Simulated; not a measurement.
# Cl5HfBrTe4, PBE: a self-consistent calculation at fixed positions

Program: an electronic-structure code (development build), plane waves with its own PAW datasets. The cell is a crystal's, with a point defect. It was generated, and needn't be a real material.

## Input

Lengths are in Å, energies in eV and positions fractional. Keys for the starting density, mixing and convergence are left out.

```yaml
crystal:
  lattice:
    - [6.935532, -0.048787, -0.022972]
    - [0.592178, 6.957716, 0.009036]
    - [1.951357, 2.056214, 7.539713]
  atoms:
    - { symbol: Cl, position: [0.125817, 0.656895, 0.108737] }
    - { symbol: Cl, position: [0.879119, 0.352247, 0.894126] }
    - { symbol: Hf, position: [0.011171, 0.001894, 0.010569] }
    - { symbol: Cl, position: [0.208568, 0.022201, 0.692675] }
    - { symbol: Cl, position: [0.790196, 0.970973, 0.30022] }
    - { symbol: Cl, position: [0.272624, 0.116262, 0.083795] }
    - { symbol: Br, position: [0.734023, 0.877371, 0.90032] }
    - { symbol: Te, position: [0.509004, 0.413605, 0.289659] }
    - { symbol: Te, position: [0.506603, 0.57909, 0.699128] }
    - { symbol: Te, position: [0.271597, 0.678202, 0.459121] }
    - { symbol: Te, position: [0.727022, 0.323123, 0.531816] }
kpoints:
  mp_grid: { grid: [3, 3, 3], shift: [0.5, 0.0, 0.5] }
magnetization:
  spin_polarized: false
scf:
  occupations: { method: fermi_dirac }
  lower_state_search: "off"
hamiltonian:
  pseudopotentials: { kind: paw }
  xc: pbe
basis:
  ecutwfc: 420
```

## Result

- Free energy: -51831.7293 eV per cell, -4711.9754 eV per atom (its zero depends on the PAW datasets)
- Energy extrapolated to zero smearing: -51831.7247 eV per cell
- Valence electrons: 132
- k-points at the start of the run: 14
- Spin: not polarised

Electrons near each atom are the smooth valence density's integral over a sphere (radii in Å: Cl 1.28, Hf 1.40, Br 1.40, Te 1.40). The spheres may overlap, only waves up to 11 Å⁻¹ are summed, and the values aren't ionic charges.

| Atom | Electrons |
|---|---|
| Cl 1 | 6.23 |
| Cl 2 | 6.20 |
| Hf 3 | 23.98 |
| Cl 4 | 6.20 |
| Cl 5 | 6.24 |
| Cl 6 | 6.29 |
| Br 7 | 6.10 |
| Te 8 | 13.96 |
| Te 9 | 13.97 |
| Te 10 | 13.93 |
| Te 11 | 13.99 |

Long-wave Fourier components of the smooth valence density, as its integral over the cell times exp(-iG·r), in electrons:

| h k l | d, Å | Re | Im |
|---|---|---|---|
| 0 0 1 | 7.543 | 4.00 | -2.36 |
| 1 0 0 | 6.737 | 1.95 | -0.60 |
| 0 1 0 | 6.711 | 0.78 | -0.28 |
| 0 1 1 | 5.845 | 34.9 | -1.88 |
| 1 0 1 | 5.703 | 31.6 | -3.39 |
| 1 1 1 | 4.888 | 12.9 | -4.30 |
| 1 1 0 | 4.786 | 61.5 | -2.65 |
| 1 -1 0 | 4.724 | 22.1 | -3.75 |
| 1 0 -1 | 4.542 | 40.9 | -1.38 |
| 0 1 -1 | 4.459 | 38.6 | 0.58 |
| 1 -1 -1 | 4.057 | 33.6 | -1.43 |
| 1 -1 1 | 3.952 | 23.4 | -1.60 |
| 0 0 2 | 3.771 | 19.1 | -3.27 |
| 0 1 2 | 3.740 | 19.2 | -3.37 |

This state isn't known to be the ground state.
